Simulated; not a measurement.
# Pr2Hg2, PBE: a self-consistent calculation at fixed positions

Program: an electronic-structure code (development build), plane waves with its own PAW datasets. The cell matches entry 1523854 of the Crystallography Open Database, at 1.043 times its volume per atom.

## Input

Lengths are in Å, energies in eV and positions fractional. Keys for the starting density, mixing and convergence are left out.

```yaml
crystal:
  lattice:
    - [3.85285113, 3.85285113, 0.0]
    - [0.0, 3.85285113, 3.85285113]
    - [3.85285113, 0.0, 3.85285113]
  atoms:
    - { symbol: Pr, position: [0.25, 0.25, 0.25], spin: 2.0 }
    - { symbol: Pr, position: [0.75, 0.75, 0.75], spin: 2.0 }
    - { symbol: Hg, position: [0.0, 0.0, 0.0], spin: 0.0 }
    - { symbol: Hg, position: [0.5, 0.5, 0.5], spin: 0.0 }
kpoints:
  mp_grid: { grid: [4, 4, 4], shift: [0.0, 0.0, 0.0] }
magnetization:
  spin_polarized: true
scf:
  occupations: { method: gaussian, width: 0.0123 }
hamiltonian:
  pseudopotentials: { kind: paw }
  xc: pbe
basis:
  ecutwfc: 420
```

## Result

- Free energy: -41497.7744 eV per cell, -10374.4436 eV per atom (its zero depends on the PAW datasets)
- Energy extrapolated to zero smearing: -41497.7740 eV per cell
- Valence electrons: 66
- k-points at the start of the run: 36 (the crystal's symmetry wasn't imposed)
- Spin: collinear
- Total spin moment of the cell: about 5.7 μB

Electrons near each atom are the smooth valence density's integral over a sphere (radii in Å: Pr 1.40, Hg 1.40). The spheres may overlap, only waves up to 11 Å⁻¹ are summed, and the values aren't ionic charges. The spin moments are the program's own, from other spheres that don't overlap.

| Atom | Electrons | Spin moment, μB |
|---|---|---|
| Pr 1 | 10.44 | 2.47 |
| Pr 2 | 10.44 | 2.47 |
| Hg 3 | 18.65 | 0.08 |
| Hg 4 | 18.65 | 0.08 |

Long-wave Fourier components of the smooth valence density, as its integral over the cell times exp(-iG·r), in electrons:

| h k l | d, Å | Re | Im |
|---|---|---|---|
| 1 1 0 | 3.853 | 14.7 | 0.00 |
| 0 1 1 | 3.853 | 14.7 | 0.00 |
| 1 0 1 | 3.853 | 14.7 | 0.00 |
| 0 1 -1 | 2.724 | 32.6 | 0.00 |
| 1 0 -1 | 2.724 | 32.6 | 0.00 |
| 1 2 1 | 2.724 | 32.6 | 0.00 |
| 1 -1 0 | 2.724 | 32.6 | 0.00 |
| 2 1 1 | 2.724 | 32.6 | 0.00 |
| 1 1 2 | 2.724 | 32.6 | 0.00 |
| 0 2 0 | 2.224 | 11.2 | 0.00 |
| 2 0 0 | 2.224 | 11.2 | 0.00 |
| 0 0 2 | 2.224 | 11.2 | 0.00 |
| 2 2 2 | 2.224 | 11.2 | 0.00 |
| 2 2 0 | 1.926 | 19.0 | 0.00 |

This state isn't known to be the ground state. An open f shell has many self-consistent states, and a run often ends in a higher one.
